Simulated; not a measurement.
# Cl4S4Nb2, a composed functional: a self-consistent calculation at fixed positions

Program: an electronic-structure code (development build), plane waves with its own PAW datasets. The cell is a known structure type with other elements put in, at an estimated volume. It was generated, and needn't be a real material.

## Input

Lengths are in Å, energies in eV and positions fractional. Keys for the starting density, mixing and convergence are left out.

```yaml
crystal:
  lattice:
    - [6.10223, 0.0, 0.0]
    - [-3.046963, 5.494611, 0.0]
    - [-2.540325, 1.717802, 6.267691]
  atoms:
    - { symbol: Cl, position: [0.5747, 0.3522, 0.2157] }
    - { symbol: Cl, position: [0.4253, 0.6478, 0.7843] }
    - { symbol: S, position: [0.9165, 0.1049, 0.6679] }
    - { symbol: S, position: [0.0835, 0.8951, 0.3321] }
    - { symbol: Cl, position: [0.1603, 0.5113, 0.2164] }
    - { symbol: Cl, position: [0.8397, 0.4887, 0.7836] }
    - { symbol: S, position: [0.2673, 0.0465, 0.8542] }
    - { symbol: S, position: [0.7327, 0.9535, 0.1458] }
    - { symbol: Nb, position: [0.129, 0.2601, 0.9997] }
    - { symbol: Nb, position: [0.871, 0.7399, 0.0003] }
kpoints:
  mp_grid: { grid: [2, 2, 2], shift: [0, 0, 0] }
magnetization:
  spin_polarized: false
scf:
  occupations: { method: fermi_dirac }
hamiltonian:
  pseudopotentials: { kind: paw }
  xc: { preset: r2scan0, exx: 0.398 }
basis:
  ecutwfc: 500
```

## Result

The hybrid ran on the mesh above. Its free energy and density were then corrected to a 4×4×3 mesh, by adding the change that an r2SCAN run showed between the two meshes.

- Free energy: -17090.6351 eV per cell, -1709.0635 eV per atom (its zero depends on the PAW datasets)
- Valence electrons: 78
- k-points at the start of the run: 8
- Spin: not polarised

Electrons near each atom are the smooth valence density's integral over a sphere (radii in Å: Cl 1.28, S 1.32, Nb 1.40). The spheres may overlap, only waves up to 11 Å⁻¹ are summed, and the values aren't ionic charges.

| Atom | Electrons |
|---|---|
| Cl 1 | 6.35 |
| Cl 2 | 6.35 |
| S 3 | 5.35 |
| S 4 | 5.35 |
| Cl 5 | 6.35 |
| Cl 6 | 6.35 |
| S 7 | 5.38 |
| S 8 | 5.38 |
| Nb 9 | 11.37 |
| Nb 10 | 11.37 |

Long-wave Fourier components of the smooth valence density, as the integral over the cell of the density times exp(-iG·r), in electrons:

| h k l | d, Å | Re | Im |
|---|---|---|---|
| 0 0 1 | 6.268 | 27.8 | 0.00 |
| 0 1 0 | 5.299 | -3.31 | 0.00 |
| 1 0 0 | 5.210 | 16.7 | 0.00 |
| 1 -1 -1 | 5.012 | 13.9 | 0.00 |
| 1 -1 0 | 4.794 | 13.6 | 0.00 |
| 0 1 1 | 4.706 | -4.07 | 0.00 |
| 1 0 -1 | 4.515 | 9.08 | 0.00 |
| 1 0 1 | 3.638 | 6.33 | 0.00 |
| 0 1 -1 | 3.604 | -1.24 | 0.00 |
| 1 -1 -2 | 3.390 | 2.09 | 0.00 |
| 1 -1 1 | 3.192 | 7.27 | 0.00 |
| 1 1 0 | 3.141 | -3.87 | 0.00 |
| 1 -2 -1 | 3.135 | -5.08 | 0.00 |
| 0 0 2 | 3.134 | -3.82 | 0.00 |

This state isn't known to be the ground state.
